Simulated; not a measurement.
# Bi2O2Br2, r2SCAN: a self-consistent calculation at fixed positions

Program: an electronic-structure code (development build), plane waves with its own PAW datasets. The cell matches entry 1010421 of the Crystallography Open Database, at 1.039 times its volume per atom.

## Input

Lengths are in Å, energies in eV and positions fractional. Keys for the starting density, mixing and convergence are left out.

```yaml
crystal:
  lattice:
    - [3.969861, 0.0, 0.0]
    - [0.0, 3.969861, 0.0]
    - [0.0, 0.0, 8.213157]
  atoms:
    - { symbol: Bi, position: [0.0, 0.5, 0.153] }
    - { symbol: Bi, position: [0.5, 0.0, 0.847] }
    - { symbol: O, position: [0.0, 0.0, 0.0] }
    - { symbol: O, position: [0.5, 0.5, 0.0] }
    - { symbol: Br, position: [0.0, 0.5, 0.65] }
    - { symbol: Br, position: [0.5, 0.0, 0.35] }
kpoints:
  mp_grid: { grid: [5, 5, 3], shift: [0.5, 0.5, 0.0] }
magnetization:
  spin_polarized: false
scf:
  occupations: { method: cold, width: 0.0252 }
  lower_state_search: "off"
hamiltonian:
  pseudopotentials: { kind: paw }
  xc: r2scan
basis:
  ecutwfc: 500
```

## Result

- Free energy: -31547.1866 eV per cell, -5257.8644 eV per atom (its zero depends on the PAW datasets)
- Energy extrapolated to zero smearing: -31547.1866 eV per cell
- Valence electrons: 56
- k-points at the start of the run: 12
- Spin: not polarised

Electrons near each atom are the smooth valence density's integral over a sphere (radii in Å: Bi 1.40, O 0.95, Br 1.40). The spheres may overlap, only waves up to 11 Å⁻¹ are summed, and the values aren't ionic charges.

| Atom | Electrons |
|---|---|
| Bi 1 | 12.53 |
| Bi 2 | 12.53 |
| O 3 | 5.67 |
| O 4 | 5.67 |
| Br 5 | 6.08 |
| Br 6 | 6.08 |

Long-wave Fourier components of the smooth valence density, as its integral over the cell times exp(-iG·r), in electrons:

| h k l | d, Å | Re | Im |
|---|---|---|---|
| 0 0 1 | 8.213 | 19.5 | 0.00 |
| 0 0 2 | 4.107 | 0.64 | 0.00 |
| 0 1 1 | 3.574 | 0.00 | 8.84 |
| 0 1 -1 | 3.574 | 0.00 | -8.84 |
| 1 0 1 | 3.574 | 0.00 | -8.84 |
| 1 0 -1 | 3.574 | 0.00 | 8.84 |
| 0 1 2 | 2.854 | 0.00 | 18.8 |
| 0 1 -2 | 2.854 | 0.00 | -18.8 |
| 1 0 2 | 2.854 | 0.00 | -18.8 |
| 1 0 -2 | 2.854 | 0.00 | 18.8 |
| 1 1 0 | 2.807 | -10.9 | 0.00 |
| 1 -1 0 | 2.807 | -10.9 | 0.00 |
| 0 0 3 | 2.738 | -0.79 | 0.00 |
| 1 1 1 | 2.656 | 3.05 | 0.00 |

This state isn't known to be the ground state.
